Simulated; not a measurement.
# Ce2Ti4, a composed functional +U: a self-consistent calculation at fixed positions

Program: an electronic-structure code (development build), plane waves with its own PAW datasets. The cell is a known structure type with other elements put in, at an estimated volume. It was generated, and needn't be a real material.

## Input

Lengths are in Å, energies in eV and positions fractional. Keys for the starting density, mixing and convergence are left out.

```yaml
crystal:
  lattice:
    - [0.0, 4.093079, 4.093079]
    - [4.093079, 0.0, 4.093079]
    - [4.093079, 4.093079, 0.0]
  atoms:
    - { symbol: Ce, position: [0.0, 0.0, 0.0] }
    - { symbol: Ce, position: [0.25, 0.25, 0.25] }
    - { symbol: Ti, position: [0.625, 0.625, 0.625] }
    - { symbol: Ti, position: [0.125, 0.625, 0.625] }
    - { symbol: Ti, position: [0.625, 0.625, 0.125] }
    - { symbol: Ti, position: [0.625, 0.125, 0.625] }
kpoints:
  mp_grid: { grid: [4, 4, 4], shift: [0.0, 0.0, 0.0] }
magnetization:
  spin_polarized: false
scf:
  occupations: { method: cold, width: 0.2959 }
hamiltonian:
  pseudopotentials: { kind: paw }
  xc: { exchange: r2scan, correlation: pbesol }
  hubbard:
    projectors: all-electron-ortho-atomic
    sites:
      - { species: Ce, l: f, u_eff: 7.45 }
      - { species: Ti, l: d, u_eff: 6.51 }
basis:
  ecutwfc: 500
```

## Result

- Free energy: -23203.2315 eV per cell, -3867.2052 eV per atom (its zero depends on the PAW datasets)
- Energy extrapolated to zero smearing: -23203.2082 eV per cell
- Valence electrons: 72
- k-points at the start of the run: 36 (the crystal's symmetry wasn't imposed)
- Spin: not polarised

Electrons near each atom are the smooth valence density's integral over a sphere (radii in Å: Ce 1.40, Ti 1.40). The spheres may overlap, only waves up to 11 Å⁻¹ are summed, and the values aren't ionic charges.

| Atom | Electrons |
|---|---|
| Ce 1 | 9.38 |
| Ce 2 | 9.38 |
| Ti 3 | 10.72 |
| Ti 4 | 10.72 |
| Ti 5 | 10.72 |
| Ti 6 | 10.72 |

Eigenvalues of the Hubbard occupation matrices (for one spin):

- Ce 1 4f: 0.01 0.01 0.01 0.01 0.01 0.01 0.16
- Ce 2 4f: 0.01 0.01 0.01 0.01 0.01 0.01 0.16
- Ti 3 3d: 0.06 0.07 0.09 0.12 0.89
- Ti 4 3d: 0.06 0.07 0.08 0.12 0.89
- Ti 5 3d: 0.06 0.07 0.09 0.12 0.89
- Ti 6 3d: 0.06 0.07 0.08 0.12 0.89

Long-wave Fourier components of the smooth valence density, as its integral over the cell times exp(-iG·r), in electrons:

| h k l | d, Å | Re | Im |
|---|---|---|---|
| 0 0 1 | 4.726 | -5.59 | 5.59 |
| 0 1 0 | 4.726 | -5.59 | 5.59 |
| 1 0 0 | 4.726 | -5.59 | 5.59 |
| 1 1 1 | 4.726 | -5.59 | -5.59 |
| 0 1 -1 | 2.894 | 8.49 | 0.00 |
| 1 0 -1 | 2.894 | 8.49 | 0.00 |
| 1 1 2 | 2.894 | 8.21 | 0.00 |
| 1 2 1 | 2.894 | 8.49 | 0.00 |
| 1 -1 0 | 2.894 | 8.21 | 0.00 |
| 2 1 1 | 2.894 | 8.49 | 0.00 |
| 0 1 2 | 2.468 | 11.2 | 11.2 |
| 0 2 1 | 2.468 | 11.3 | 11.3 |
| 1 0 2 | 2.468 | 11.3 | 11.3 |
| 1 1 -1 | 2.468 | 11.2 | -11.2 |

This state isn't known to be the ground state.
